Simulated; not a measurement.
# F4K2Ag, r2SCAN: a self-consistent calculation at fixed positions

Program: an electronic-structure code (development build), plane waves with its own PAW datasets. The cell is a slab in vacuum. It was generated, and needn't be a real material.

## Input

Lengths are in Å, energies in eV and positions fractional. Keys for the starting density, mixing and convergence are left out.

```yaml
crystal:
  lattice:
    - [4.281271, 0.0, 0.0]
    - [1.991233, 6.958116, 0.0]
    - [0.0, 0.0, 20.51548704]
  atoms:
    - { symbol: F, position: [0.097459, 0.798838, 0.51403937] }
    - { symbol: F, position: [0.823324, 0.352691, 0.45032937] }
    - { symbol: K, position: [0.290798, 0.421612, 0.56130532] }
    - { symbol: K, position: [0.652391, 0.722742, 0.41432114] }
    - { symbol: F, position: [0.47417, 0.064398, 0.48436013] }
    - { symbol: F, position: [0.928381, 0.156436, 0.58567886] }
    - { symbol: Ag, position: [0.943321, 0.070771, 0.48282009] }
kpoints:
  mp_grid: { grid: [5, 3, 1], shift: [0.5, 0.0, 0.0] }
magnetization:
  spin_polarized: false
scf:
  occupations: { method: cold, width: 0.1221 }
  lower_state_search: "off"
hamiltonian:
  pseudopotentials: { kind: paw }
  xc: r2scan
efield:
  axis: 3
  dipole_correction: true
  amplitude: 0.171
basis:
  ecutwfc: 500
```

## Result

- Free energy: -13929.3230 eV per cell, -1989.9033 eV per atom (its zero depends on the PAW datasets)
- Energy extrapolated to zero smearing: -13929.3241 eV per cell
- Valence electrons: 65
- k-points at the start of the run: 8
- Spin: not polarised

Electrons near each atom are the smooth valence density's integral over a sphere (radii in Å: F 0.96, K 1.40, Ag 1.40). The spheres may overlap, only waves up to 11 Å⁻¹ are summed, and the values aren't ionic charges.

| Atom | Electrons |
|---|---|
| F 1 | 6.69 |
| F 2 | 6.69 |
| K 3 | 7.78 |
| K 4 | 7.79 |
| F 5 | 6.70 |
| F 6 | 6.67 |
| Ag 7 | 18.15 |

Long-wave Fourier components of the smooth valence density, as its integral over the cell times exp(-iG·r), in electrons:

| h k l | d, Å | Re | Im |
|---|---|---|---|
| 0 0 1 | 20.515 | -61.1 | -1.71 |
| 0 0 2 | 10.258 | 50.4 | 3.39 |
| 0 1 0 | 6.958 | 15.7 | -11.1 |
| 0 0 3 | 6.838 | -36.0 | -5.05 |
| 0 1 1 | 6.589 | -11.1 | 10.0 |
| 0 1 -1 | 6.589 | -20.5 | 11.3 |
| 0 1 2 | 5.758 | 8.68 | -7.69 |
| 0 1 -2 | 5.758 | 23.2 | -11.0 |
| 0 0 4 | 5.129 | 21.6 | 6.72 |
| 0 1 3 | 4.877 | -9.80 | 3.94 |
| 0 1 -3 | 4.877 | -22.5 | 10.5 |
| 0 1 4 | 4.128 | 14.3 | 0.88 |
| 0 1 -4 | 4.128 | 18.6 | -9.94 |
| 1 0 0 | 4.116 | 16.3 | 8.06 |

This state isn't known to be the ground state.
